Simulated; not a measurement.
# Mg2Fe4O8, PBE: a self-consistent calculation at fixed positions

Program: an electronic-structure code (development build), plane waves with its own PAW datasets. The cell is strained, with displaced atoms. It was generated, and needn't be a real material.

## Input

Lengths are in Å, energies in eV and positions fractional. Keys for the starting density, mixing and convergence are left out.

```yaml
crystal:
  lattice:
    - [-0.14607, 4.237304, 4.300536]
    - [4.054463, -0.046009, 4.200474]
    - [4.050367, 4.133145, -0.041912]
  atoms:
    - { symbol: Mg, position: [0.0549, 0.002983, 0.950443] }
    - { symbol: Mg, position: [0.223569, 0.222016, 0.293374] }
    - { symbol: Fe, position: [0.619094, 0.641127, 0.586744] }
    - { symbol: Fe, position: [0.076688, 0.673824, 0.618823] }
    - { symbol: Fe, position: [0.603356, 0.674213, 0.099932] }
    - { symbol: Fe, position: [0.618394, 0.132077, 0.615565] }
    - { symbol: O, position: [0.392723, 0.410755, 0.384413] }
    - { symbol: O, position: [0.365281, 0.922994, 0.872082] }
    - { symbol: O, position: [0.389184, 0.391089, 0.90511] }
    - { symbol: O, position: [0.841711, 0.391357, 0.849284] }
    - { symbol: O, position: [0.889674, 0.35562, 0.386038] }
    - { symbol: O, position: [0.922759, 0.823287, 0.866214] }
    - { symbol: O, position: [0.376139, 0.870997, 0.350579] }
    - { symbol: O, position: [0.88928, 0.895535, 0.337307] }
kpoints:
  mp_grid: { grid: [4, 4, 4], shift: [0.5, 0.5, 0.5] }
magnetization:
  spin_polarized: false
scf:
  occupations: { method: fermi_dirac }
  lower_state_search: "off"
hamiltonian:
  pseudopotentials: { kind: paw }
  xc: pbe
basis:
  ecutwfc: 420
```

## Result

- Free energy: -26302.9173 eV per cell, -1878.7798 eV per atom (its zero depends on the PAW datasets)
- Energy extrapolated to zero smearing: -26302.6285 eV per cell
- Valence electrons: 132
- k-points at the start of the run: 32
- Spin: not polarised

Electrons near each atom are the smooth valence density's integral over a sphere (radii in Å: Mg 1.40, Fe 1.40, O 0.95). The spheres may overlap, only waves up to 11 Å⁻¹ are summed, and the values aren't ionic charges.

| Atom | Electrons |
|---|---|
| Mg 1 | 11.30 |
| Mg 2 | 11.04 |
| Fe 3 | 15.70 |
| Fe 4 | 16.42 |
| Fe 5 | 16.02 |
| Fe 6 | 15.74 |
| O 7 | 5.60 |
| O 8 | 5.80 |
| O 9 | 5.53 |
| O 10 | 5.58 |
| O 11 | 5.69 |
| O 12 | 5.76 |
| O 13 | 5.77 |
| O 14 | 5.61 |

Long-wave Fourier components of the smooth valence density, as its integral over the cell times exp(-iG·r), in electrons:

| h k l | d, Å | Re | Im |
|---|---|---|---|
| 1 0 0 | 4.986 | -9.47 | 8.79 |
| 0 1 0 | 4.831 | -3.28 | 16.9 |
| 0 0 1 | 4.822 | -14.2 | 11.1 |
| 1 1 1 | 4.757 | -13.4 | -10.9 |
| 1 1 0 | 4.269 | 0.18 | -5.75 |
| 1 0 1 | 4.206 | -4.87 | -0.63 |
| 0 1 1 | 4.122 | 0.84 | 2.99 |
| 1 0 -1 | 3.016 | 12.1 | -8.00 |
| 2 1 1 | 3.016 | 13.9 | 0.16 |
| 1 -1 0 | 2.998 | 14.3 | -7.10 |
| 0 1 -1 | 2.977 | 13.1 | 2.25 |
| 1 2 1 | 2.917 | 13.1 | -11.5 |
| 1 1 2 | 2.893 | 15.4 | 0.86 |
| 2 1 0 | 2.605 | 15.3 | 18.3 |

This state isn't known to be the ground state.
